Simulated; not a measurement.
# HgCdNi4, PBE: a self-consistent calculation at fixed positions

Program: an electronic-structure code (development build), plane waves with its own PAW datasets. The cell is a known structure type with other elements put in, then strained and with its atoms displaced. It was generated, and needn't be a real material.

## Input

Lengths are in Å, energies in eV and positions fractional. Keys for the starting density, mixing and convergence are left out.

```yaml
crystal:
  lattice:
    - [0.000664, 3.544943, 3.523868]
    - [3.54644, -0.00661, 3.531141]
    - [3.535132, 3.540909, 0.004698]
  atoms:
    - { symbol: Hg, position: [0.770193, 0.734653, 0.747942] }
    - { symbol: Cd, position: [0.994081, 0.990948, 0.018095] }
    - { symbol: Ni, position: [0.392135, 0.369563, 0.363523] }
    - { symbol: Ni, position: [0.898946, 0.353387, 0.380895] }
    - { symbol: Ni, position: [0.407553, 0.356473, 0.898042] }
    - { symbol: Ni, position: [0.37932, 0.877237, 0.402598] }
kpoints:
  mp_grid: { grid: [5, 5, 5], shift: [0.5, 0.0, 0.5] }
magnetization:
  spin_polarized: false
scf:
  occupations: { method: fermi_dirac }
  lower_state_search: "off"
hamiltonian:
  pseudopotentials: { kind: paw }
  xc: pbe
basis:
  ecutwfc: 420
```

## Result

- Free energy: -45425.9622 eV per cell, -7570.9937 eV per atom (its zero depends on the PAW datasets)
- Energy extrapolated to zero smearing: -45425.8431 eV per cell
- Valence electrons: 112
- k-points at the start of the run: 63
- Spin: not polarised

Electrons near each atom are the smooth valence density's integral over a sphere (radii in Å: Hg 1.40, Cd 1.40, Ni 1.38). The spheres may overlap, only waves up to 11 Å⁻¹ are summed, and the values aren't ionic charges.

| Atom | Electrons |
|---|---|
| Hg 1 | 18.49 |
| Cd 2 | 18.66 |
| Ni 3 | 17.65 |
| Ni 4 | 17.63 |
| Ni 5 | 17.65 |
| Ni 6 | 17.64 |

Long-wave Fourier components of the smooth valence density, as its integral over the cell times exp(-iG·r), in electrons:

| h k l | d, Å | Re | Im |
|---|---|---|---|
| 0 1 0 | 4.094 | -3.88 | -8.67 |
| 1 1 1 | 4.084 | -0.17 | 10.9 |
| 1 0 0 | 4.083 | -5.76 | -3.74 |
| 0 0 1 | 4.077 | -5.95 | -8.22 |
| 1 0 1 | 3.546 | -3.53 | 1.31 |
| 0 1 1 | 3.540 | -5.35 | -2.27 |
| 1 1 0 | 3.525 | 2.22 | 1.74 |
| 1 -1 0 | 2.509 | 21.7 | -4.55 |
| 1 2 1 | 2.502 | 22.3 | 3.24 |
| 1 1 2 | 2.502 | 22.0 | -3.68 |
| 0 1 -1 | 2.501 | 22.3 | -0.62 |
| 2 1 1 | 2.499 | 20.8 | -5.66 |
| 1 0 -1 | 2.494 | 21.6 | 2.01 |
| 1 -1 1 | 2.140 | 32.8 | 14.4 |

This state isn't known to be the ground state.
